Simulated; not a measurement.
# PO3, r2SCAN: a self-consistent calculation at fixed positions

Program: an electronic-structure code (development build), plane waves with its own PAW datasets. The system is an isolated atom, molecule or cluster in a periodic box.

## Input

Lengths are in Å, energies in eV and positions fractional. Keys for the starting density, mixing and convergence are left out.

```yaml
crystal:
  lattice:
    - [12.424656, 0.0, 0.0]
    - [0.0, 12.424656, 0.0]
    - [0.0, 0.0, 12.424656]
  atoms:
    - { symbol: P, position: [0.5, 0.5, 0.5] }
    - { symbol: O, position: [0.609298357, 0.5, 0.544901603] }
    - { symbol: O, position: [0.445350822, 0.594655154, 0.544901603] }
    - { symbol: O, position: [0.445350822, 0.405344846, 0.544901603] }
kpoints:
  mp_grid: { grid: [1, 1, 1], shift: [0.0, 0.0, 0.0] }
magnetization:
  spin_polarized: false
scf:
  occupations: { method: fermi_dirac }
  lower_state_search: "off"
hamiltonian:
  pseudopotentials: { kind: paw }
  xc: r2scan
total_charge: -1
basis:
  ecutwfc: 500
```

## Result

- Free energy: -2464.5319 eV per cell, -616.1330 eV per atom (its zero depends on the PAW datasets)
- Energy extrapolated to zero smearing: -2464.5206 eV per cell
- Valence electrons: 24
- k-points at the start of the run: 1
- Spin: not polarised

Electrons near each atom are the smooth valence density's integral over a sphere (radii in Å: P 1.39, O 0.95). The spheres may overlap, only waves up to 11 Å⁻¹ are summed, and the values aren't ionic charges.

| Atom | Electrons |
|---|---|
| P 1 | 9.38 |
| O 2 | 5.87 |
| O 3 | 5.87 |
| O 4 | 5.87 |

Long-wave Fourier components of the smooth valence density, as its integral over the cell times exp(-iG·r), in electrons:

| h k l | d, Å | Re | Im |
|---|---|---|---|
| 0 0 1 | 12.425 | -22.6 | 5.30 |
| 0 1 0 | 12.425 | -21.0 | 0.00 |
| 1 0 0 | 12.425 | -21.0 | -0.26 |
| 0 1 1 | 8.786 | 19.8 | -4.58 |
| 0 1 -1 | 8.786 | 19.8 | 4.58 |
| 1 0 1 | 8.786 | 19.8 | -4.34 |
| 1 0 -1 | 8.786 | 19.7 | 4.82 |
| 1 1 0 | 8.786 | 18.3 | -0.49 |
| 1 -1 0 | 8.786 | 18.3 | -0.49 |
| 1 1 1 | 7.173 | -17.1 | 4.39 |
| 1 1 -1 | 7.173 | -17.3 | -3.47 |
| 1 -1 1 | 7.173 | -17.1 | 4.39 |
| 1 -1 -1 | 7.173 | -17.3 | -3.47 |
| 0 0 2 | 6.212 | 18.7 | -9.52 |

This state isn't known to be the ground state.
